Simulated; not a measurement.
# Lu4Sr4Cu4S12, r2SCAN: a self-consistent calculation at fixed positions

Program: an electronic-structure code (development build), plane waves with its own PAW datasets. The cell is a slab in vacuum. It was generated, and needn't be a real material.

## Input

Lengths are in Å, energies in eV and positions fractional. Keys for the starting density, mixing and convergence are left out.

```yaml
crystal:
  lattice:
    - [6.916922, 0.0, 0.0]
    - [1.176618, -3.741808, 0.0]
    - [0.0, 0.0, 30.596142]
  atoms:
    - { symbol: Lu, position: [0.001204, 0.963146, 0.099323] }
    - { symbol: Lu, position: [0.978864, 0.766528, 0.439492] }
    - { symbol: Lu, position: [0.005574, 0.883526, 0.280893] }
    - { symbol: Lu, position: [0.965748, 0.647345, 0.611693] }
    - { symbol: Sr, position: [0.510873, 0.727935, 0.038486] }
    - { symbol: Sr, position: [0.489276, 0.511669, 0.358134] }
    - { symbol: Sr, position: [0.5078, 0.163863, 0.197759] }
    - { symbol: Sr, position: [0.470737, 0.983561, 0.530534] }
    - { symbol: Cu, position: [0.066501, 0.447555, 0.026228] }
    - { symbol: Cu, position: [0.027295, 0.335689, 0.356537] }
    - { symbol: Cu, position: [0.957632, 0.397255, 0.189775] }
    - { symbol: Cu, position: [0.902678, 0.28081, 0.533807] }
    - { symbol: S, position: [0.263736, 0.307964, 0.095478] }
    - { symbol: S, position: [0.235765, 0.163481, 0.42082] }
    - { symbol: S, position: [0.713796, 0.463074, 0.261331] }
    - { symbol: S, position: [0.709015, 0.239425, 0.595547] }
    - { symbol: S, position: [0.741214, 0.490316, 0.132425] }
    - { symbol: S, position: [0.711636, 0.40336, 0.464116] }
    - { symbol: S, position: [0.289925, 0.208635, 0.301691] }
    - { symbol: S, position: [0.221811, 0.072169, 0.632645] }
    - { symbol: S, position: [0.817606, 0.019091, 0.019142] }
    - { symbol: S, position: [0.819081, 0.878621, 0.356614] }
    - { symbol: S, position: [0.126181, 0.833374, 0.195587] }
    - { symbol: S, position: [0.086275, 0.69406, 0.534102] }
kpoints:
  mp_grid: { grid: [3, 5, 1], shift: [0.5, 0.0, 0.0] }
magnetization:
  spin_polarized: false
scf:
  occupations: { method: fermi_dirac, width: 0.0535 }
  lower_state_search: "off"
hamiltonian:
  pseudopotentials: { kind: paw }
  xc: r2scan
basis:
  ecutwfc: 500
```

## Result

- Free energy: -110628.8632 eV per cell, -4609.5360 eV per atom (its zero depends on the PAW datasets)
- Energy extrapolated to zero smearing: -110628.8314 eV per cell
- Valence electrons: 288
- k-points at the start of the run: 8
- Spin: not polarised

Electrons near each atom are the smooth valence density's integral over a sphere (radii in Å: Lu 1.40, Sr 1.40, Cu 1.40, S 1.32). The spheres may overlap, only waves up to 11 Å⁻¹ are summed, and the values aren't ionic charges.

| Atom | Electrons |
|---|---|
| Lu 1 | 22.89 |
| Lu 2 | 22.79 |
| Lu 3 | 22.81 |
| Lu 4 | 22.94 |
| Sr 5 | 8.02 |
| Sr 6 | 8.04 |
| Sr 7 | 7.96 |
| Sr 8 | 7.94 |
| Cu 9 | 18.30 |
| Cu 10 | 18.76 |
| Cu 11 | 18.79 |
| Cu 12 | 18.74 |
| S 13 | 5.44 |
| S 14 | 5.44 |
| S 15 | 5.38 |
| S 16 | 5.43 |
| S 17 | 5.47 |
| S 18 | 5.38 |
| S 19 | 5.44 |
| S 20 | 5.27 |
| S 21 | 5.37 |
| S 22 | 5.56 |
| S 23 | 5.51 |
| S 24 | 5.51 |

Long-wave Fourier components of the smooth valence density, as its integral over the cell times exp(-iG·r), in electrons:

| h k l | d, Å | Re | Im |
|---|---|---|---|
| 0 0 1 | 30.596 | -49.5 | -107 |
| 0 0 2 | 15.298 | 37.7 | -46.8 |
| 0 0 3 | 10.199 | 11.5 | -0.54 |
| 0 0 4 | 7.649 | -12.5 | -44.0 |
| 1 0 0 | 6.598 | 131 | 13.2 |
| 1 0 1 | 6.450 | -26.4 | -60.8 |
| 1 0 -1 | 6.450 | -23.3 | 31.2 |
| 0 0 5 | 6.119 | 21.9 | -14.7 |
| 1 0 2 | 6.059 | 24.0 | -16.7 |
| 1 0 -2 | 6.059 | 6.74 | 30.6 |
| 1 0 3 | 5.540 | -5.25 | -20.1 |
| 1 0 -3 | 5.540 | 21.4 | -16.6 |
| 0 0 6 | 5.099 | -5.12 | -7.02 |
| 1 0 4 | 4.996 | -18.3 | -12.5 |

This state isn't known to be the ground state.
